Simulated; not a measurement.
# Rb2F6V2, a composed functional: a self-consistent calculation at fixed positions

Program: an electronic-structure code (development build), plane waves with its own PAW datasets. The cell is a slab in vacuum. It was generated, and needn't be a real material.

## Input

Lengths are in Å, energies in eV and positions fractional. Keys for the starting density, mixing and convergence are left out.

```yaml
crystal:
  lattice:
    - [4.117906, 0.0, 0.0]
    - [0.031276, -5.840384, 0.0]
    - [0.0, 0.0, 14.052913]
  atoms:
    - { symbol: Rb, position: [0.998323, 0.382576, 0.153784] }
    - { symbol: Rb, position: [0.99748, 0.869224, 0.363253] }
    - { symbol: F, position: [0.506821, 0.626508, 0.053353] }
    - { symbol: F, position: [0.507914, 0.128784, 0.255845] }
    - { symbol: F, position: [0.498587, 0.128772, 0.05292] }
    - { symbol: F, position: [0.478371, 0.625505, 0.267944] }
    - { symbol: F, position: [0.004331, 0.861833, 0.154625] }
    - { symbol: F, position: [0.997002, 0.363392, 0.36515] }
    - { symbol: V, position: [0.484533, 0.85377, 0.150476] }
    - { symbol: V, position: [0.492233, 0.369827, 0.356137] }
kpoints:
  mp_grid: { grid: [5, 3, 1], shift: [0.5, 0.5, 0.0] }
magnetization:
  spin_polarized: false
scf:
  occupations: { method: fermi_dirac }
  lower_state_search: "off"
hamiltonian:
  pseudopotentials: { kind: paw }
  xc: { exchange: { rpbe: 0.78, slater: 0.22 }, correlation: lda }
basis:
  ecutwfc: 420
```

## Result

- Free energy: -17303.8973 eV per cell, -1730.3897 eV per atom (its zero depends on the PAW datasets)
- Energy extrapolated to zero smearing: -17303.6113 eV per cell
- Valence electrons: 86
- k-points at the start of the run: 8
- Spin: not polarised

Electrons near each atom are the smooth valence density's integral over a sphere (radii in Å: Rb 1.40, F 0.96, V 1.40). The spheres may overlap, only waves up to 11 Å⁻¹ are summed, and the values aren't ionic charges.

| Atom | Electrons |
|---|---|
| Rb 1 | 7.50 |
| Rb 2 | 7.49 |
| F 3 | 6.68 |
| F 4 | 6.75 |
| F 5 | 6.64 |
| F 6 | 6.77 |
| F 7 | 6.74 |
| F 8 | 6.73 |
| V 9 | 12.28 |
| V 10 | 12.31 |

Long-wave Fourier components of the smooth valence density, as its integral over the cell times exp(-iG·r), in electrons:

| h k l | d, Å | Re | Im |
|---|---|---|---|
| 0 0 1 | 14.053 | 10.5 | -62.8 |
| 0 0 2 | 7.027 | -16.0 | -5.22 |
| 0 1 0 | 5.840 | -1.59 | 0.78 |
| 0 1 1 | 5.393 | 9.23 | 10.9 |
| 0 1 -1 | 5.393 | 7.34 | 8.89 |
| 0 0 3 | 4.684 | 7.72 | -15.7 |
| 0 1 2 | 4.491 | 15.0 | -14.0 |
| 0 1 -2 | 4.491 | -15.6 | 11.8 |
| 1 0 0 | 4.118 | -20.7 | -1.66 |
| 1 0 1 | 3.952 | -12.9 | 13.0 |
| 1 0 -1 | 3.952 | -9.90 | -13.4 |
| 0 1 3 | 3.654 | -13.1 | -12.4 |
| 0 1 -3 | 3.654 | -11.6 | -15.5 |
| 1 0 2 | 3.553 | 1.42 | 6.94 |

This state isn't known to be the ground state.
